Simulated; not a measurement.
# Cu4Si2Mg2S8, a composed functional: a self-consistent calculation at fixed positions

Program: an electronic-structure code (development build), plane waves with its own PAW datasets. The cell is strained, with displaced atoms. It was generated, and needn't be a real material.

## Input

Lengths are in Å, energies in eV and positions fractional. Keys for the starting density, mixing and convergence are left out.

```yaml
crystal:
  lattice:
    - [7.433767, 0.07442, -0.23435]
    - [0.063448, 6.498171, 0.030722]
    - [-0.191465, 0.02944, 6.254429]
  atoms:
    - { symbol: Cu, position: [0.258058, 0.183682, 0.480268] }
    - { symbol: Cu, position: [0.246512, 0.824956, 0.003248] }
    - { symbol: Cu, position: [0.748013, 0.182263, 0.500852] }
    - { symbol: Cu, position: [0.764256, 0.822556, 0.003652] }
    - { symbol: Si, position: [0.996219, 0.328577, 0.002967] }
    - { symbol: Si, position: [0.504361, 0.666197, 0.488991] }
    - { symbol: Mg, position: [0.995766, 0.671006, 0.50377] }
    - { symbol: Mg, position: [0.489221, 0.343755, 0.988499] }
    - { symbol: S, position: [0.232107, 0.185309, 0.143386] }
    - { symbol: S, position: [0.265182, 0.823319, 0.63409] }
    - { symbol: S, position: [0.770653, 0.187284, 0.137159] }
    - { symbol: S, position: [0.741839, 0.799858, 0.617072] }
    - { symbol: S, position: [0.998056, 0.294394, 0.657517] }
    - { symbol: S, position: [0.49886, 0.696235, 0.146752] }
    - { symbol: S, position: [0.002778, 0.64562, 0.110654] }
    - { symbol: S, position: [0.504122, 0.368743, 0.615408] }
kpoints:
  mp_grid: { grid: [3, 3, 3], shift: [0.0, 0.5, 0.5] }
magnetization:
  spin_polarized: false
scf:
  occupations: { method: gaussian, width: 0.2332 }
  lower_state_search: "off"
hamiltonian:
  pseudopotentials: { kind: paw }
  xc: { exchange: slater, correlation: pbe }
basis:
  ecutwfc: 420
```

## Result

- Free energy: -37895.0992 eV per cell, -2368.4437 eV per atom (its zero depends on the PAW datasets)
- Energy extrapolated to zero smearing: -37895.0992 eV per cell
- Valence electrons: 152
- k-points at the start of the run: 14
- Spin: not polarised

Electrons near each atom are the smooth valence density's integral over a sphere (radii in Å: Cu 1.40, Si 1.40, Mg 1.40, S 1.32). The spheres may overlap, only waves up to 11 Å⁻¹ are summed, and the values aren't ionic charges.

| Atom | Electrons |
|---|---|
| Cu 1 | 18.77 |
| Cu 2 | 18.74 |
| Cu 3 | 18.72 |
| Cu 4 | 18.64 |
| Si 5 | 4.00 |
| Si 6 | 4.01 |
| Mg 7 | 9.29 |
| Mg 8 | 9.17 |
| S 9 | 5.59 |
| S 10 | 5.36 |
| S 11 | 5.43 |
| S 12 | 5.49 |
| S 13 | 5.45 |
| S 14 | 5.51 |
| S 15 | 5.53 |
| S 16 | 5.55 |

Long-wave Fourier components of the smooth valence density, as its integral over the cell times exp(-iG·r), in electrons:

| h k l | d, Å | Re | Im |
|---|---|---|---|
| 1 0 0 | 7.422 | 1.43 | -0.18 |
| 0 1 0 | 6.497 | 16.4 | -0.01 |
| 0 0 1 | 6.245 | -0.20 | -2.58 |
| 1 1 0 | 4.938 | 1.05 | 9.01 |
| 1 0 -1 | 4.932 | -4.27 | -1.38 |
| 1 -1 0 | 4.840 | 2.62 | -10.4 |
| 1 0 1 | 4.638 | -8.64 | -1.45 |
| 0 1 1 | 4.526 | -0.87 | 39.7 |
| 0 1 -1 | 4.479 | 2.03 | 43.3 |
| 1 1 -1 | 3.938 | 6.86 | -2.74 |
| 1 -1 -1 | 3.918 | 5.19 | 1.29 |
| 1 1 1 | 3.812 | 4.90 | 3.55 |
| 1 -1 1 | 3.739 | 5.80 | -0.91 |
| 2 0 0 | 3.711 | -44.3 | 5.00 |

This state isn't known to be the ground state.
